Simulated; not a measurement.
# Ca4Si4Mg4, a composed functional: a self-consistent calculation at fixed positions

Program: an electronic-structure code (development build), plane waves with its own PAW datasets. The cell matches entry 4000953 of the Crystallography Open Database, at 0.976 times its volume per atom.

## Input

Lengths are in Å, energies in eV and positions fractional. Keys for the starting density, mixing and convergence are left out.

```yaml
crystal:
  lattice:
    - [7.380456, 0.0, 0.0]
    - [0.0, 4.374118, 0.0]
    - [0.0, 0.0, 8.224532]
  atoms:
    - { symbol: Ca, position: [0.01955, 0.25, 0.68067] }
    - { symbol: Ca, position: [0.48045, 0.75, 0.18067] }
    - { symbol: Ca, position: [0.51955, 0.25, 0.81933] }
    - { symbol: Ca, position: [0.98045, 0.75, 0.31933] }
    - { symbol: Si, position: [0.27059, 0.25, 0.3856] }
    - { symbol: Si, position: [0.22941, 0.75, 0.8856] }
    - { symbol: Si, position: [0.77059, 0.25, 0.1144] }
    - { symbol: Si, position: [0.72941, 0.75, 0.6144] }
    - { symbol: Mg, position: [0.14414, 0.25, 0.06382] }
    - { symbol: Mg, position: [0.35586, 0.75, 0.56382] }
    - { symbol: Mg, position: [0.64414, 0.25, 0.43618] }
    - { symbol: Mg, position: [0.85586, 0.75, 0.93618] }
kpoints:
  mp_grid: { grid: [3, 4, 3], shift: [0.5, 0.5, 0.0] }
magnetization:
  spin_polarized: false
scf:
  occupations: { method: fermi_dirac }
  lower_state_search: "off"
hamiltonian:
  pseudopotentials: { kind: paw }
  xc: { exchange: { pbe: 0.15, rpbe: 0.85 }, correlation: pbesol }
basis:
  ecutwfc: 420
```

## Result

- Free energy: -17575.9601 eV per cell, -1464.6633 eV per atom (its zero depends on the PAW datasets)
- Energy extrapolated to zero smearing: -17575.9469 eV per cell
- Valence electrons: 96
- k-points at the start of the run: 8
- Spin: not polarised

Electrons near each atom are the smooth valence density's integral over a sphere (radii in Å: Ca 1.40, Si 1.40, Mg 1.40). The spheres may overlap, only waves up to 11 Å⁻¹ are summed, and the values aren't ionic charges.

| Atom | Electrons |
|---|---|
| Ca 1 | 8.47 |
| Ca 2 | 8.47 |
| Ca 3 | 8.47 |
| Ca 4 | 8.47 |
| Si 5 | 3.30 |
| Si 6 | 3.30 |
| Si 7 | 3.30 |
| Si 8 | 3.30 |
| Mg 9 | 9.03 |
| Mg 10 | 9.03 |
| Mg 11 | 9.03 |
| Mg 12 | 9.03 |

Long-wave Fourier components of the smooth valence density, as its integral over the cell times exp(-iG·r), in electrons:

| h k l | d, Å | Re | Im |
|---|---|---|---|
| 1 0 1 | 5.493 | 7.49 | 0.00 |
| 1 0 -1 | 5.493 | 7.49 | 0.00 |
| 0 0 2 | 4.112 | 5.57 | 0.00 |
| 0 1 1 | 3.862 | 6.83 | 0.00 |
| 0 1 -1 | 3.862 | -6.83 | 0.00 |
| 2 0 0 | 3.690 | 10.8 | 0.00 |
| 1 0 2 | 3.592 | -12.6 | 0.00 |
| 1 0 -2 | 3.592 | 12.6 | 0.00 |
| 1 1 1 | 3.422 | -15.7 | 0.00 |
| 1 1 -1 | 3.422 | -15.7 | 0.00 |
| 1 -1 1 | 3.422 | 15.7 | 0.00 |
| 1 -1 -1 | 3.422 | 15.7 | 0.00 |
| 2 0 1 | 3.367 | -4.74 | 0.00 |
| 2 0 -1 | 3.367 | 4.74 | 0.00 |

This state isn't known to be the ground state.
